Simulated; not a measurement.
# ReScSr2O6, PBE: a self-consistent calculation at fixed positions

Program: an electronic-structure code (development build), plane waves with its own PAW datasets. The cell is a known structure type with other elements put in, at an estimated volume. It was generated, and needn't be a real material.

## Input

Lengths are in Å, energies in eV and positions fractional. Keys for the starting density, mixing and convergence are left out.

```yaml
crystal:
  lattice:
    - [0.0, 4.13181987, 4.13181987]
    - [4.13181987, 0.0, 4.13181987]
    - [4.13181987, 4.13181987, 0.0]
  atoms:
    - { symbol: Re, position: [0.0, 0.0, 0.0], spin: 2.0 }
    - { symbol: Sc, position: [0.5, 0.5, 0.5] }
    - { symbol: Sr, position: [0.25, 0.25, 0.25] }
    - { symbol: Sr, position: [0.75, 0.75, 0.75] }
    - { symbol: O, position: [0.756545549, 0.243454451, 0.243454451] }
    - { symbol: O, position: [0.243454451, 0.756545549, 0.756545549] }
    - { symbol: O, position: [0.243454451, 0.756545549, 0.243454451] }
    - { symbol: O, position: [0.756545549, 0.243454451, 0.756545549] }
    - { symbol: O, position: [0.243454451, 0.243454451, 0.756545549] }
    - { symbol: O, position: [0.756545549, 0.756545549, 0.243454451] }
kpoints:
  mp_grid: { grid: [4, 4, 4], shift: [0.0, 0.0, 0.0] }
magnetization:
  spin_polarized: true
scf:
  occupations: { method: fermi_dirac, width: 0.068 }
hamiltonian:
  pseudopotentials: { kind: paw }
  xc: pbe
basis:
  ecutwfc: 420
```

## Result

- Free energy: -23508.4440 eV per cell, -2350.8444 eV per atom (its zero depends on the PAW datasets)
- Energy extrapolated to zero smearing: -23508.4146 eV per cell
- Valence electrons: 82
- k-points at the start of the run: 8
- Spin: collinear
- Total spin moment of the cell: about 1.8 μB

Electrons near each atom are the smooth valence density's integral over a sphere (radii in Å: Re 1.40, Sc 1.40, Sr 1.40, O 0.95). The spheres may overlap, only waves up to 11 Å⁻¹ are summed, and the values aren't ionic charges. The spin moments are the program's own, from other spheres that don't overlap.

| Atom | Electrons | Spin moment, μB |
|---|---|---|
| Re 1 | 14.01 | 0.83 |
| Sc 2 | 10.00 | 0.03 |
| Sr 3 | 7.95 | 0.01 |
| Sr 4 | 7.95 | 0.01 |
| O 5 | 5.68 | 0.04 |
| O 6 | 5.68 | 0.04 |
| O 7 | 5.68 | 0.04 |
| O 8 | 5.68 | 0.04 |
| O 9 | 5.68 | 0.04 |
| O 10 | 5.68 | 0.04 |

Long-wave Fourier components of the smooth valence density, as the integral over the cell of the density times exp(-iG·r), in electrons:

| h k l | d, Å | Re | Im |
|---|---|---|---|
| 0 0 1 | 4.771 | 4.22 | 0.00 |
| 0 1 0 | 4.771 | 4.22 | 0.00 |
| 1 0 0 | 4.771 | 4.22 | 0.00 |
| 1 1 1 | 4.771 | 4.22 | 0.00 |
| 0 1 1 | 4.132 | 16.3 | 0.00 |
| 1 0 1 | 4.132 | 16.3 | 0.00 |
| 1 1 0 | 4.132 | 16.3 | 0.00 |
| 0 1 -1 | 2.922 | 14.1 | 0.00 |
| 1 0 -1 | 2.922 | 14.1 | 0.00 |
| 1 1 2 | 2.922 | 14.1 | 0.00 |
| 1 2 1 | 2.922 | 14.1 | 0.00 |
| 1 -1 0 | 2.922 | 14.1 | 0.00 |
| 2 1 1 | 2.922 | 14.1 | 0.00 |
| 0 1 2 | 2.492 | 0.84 | 0.00 |

This state isn't known to be the ground state.
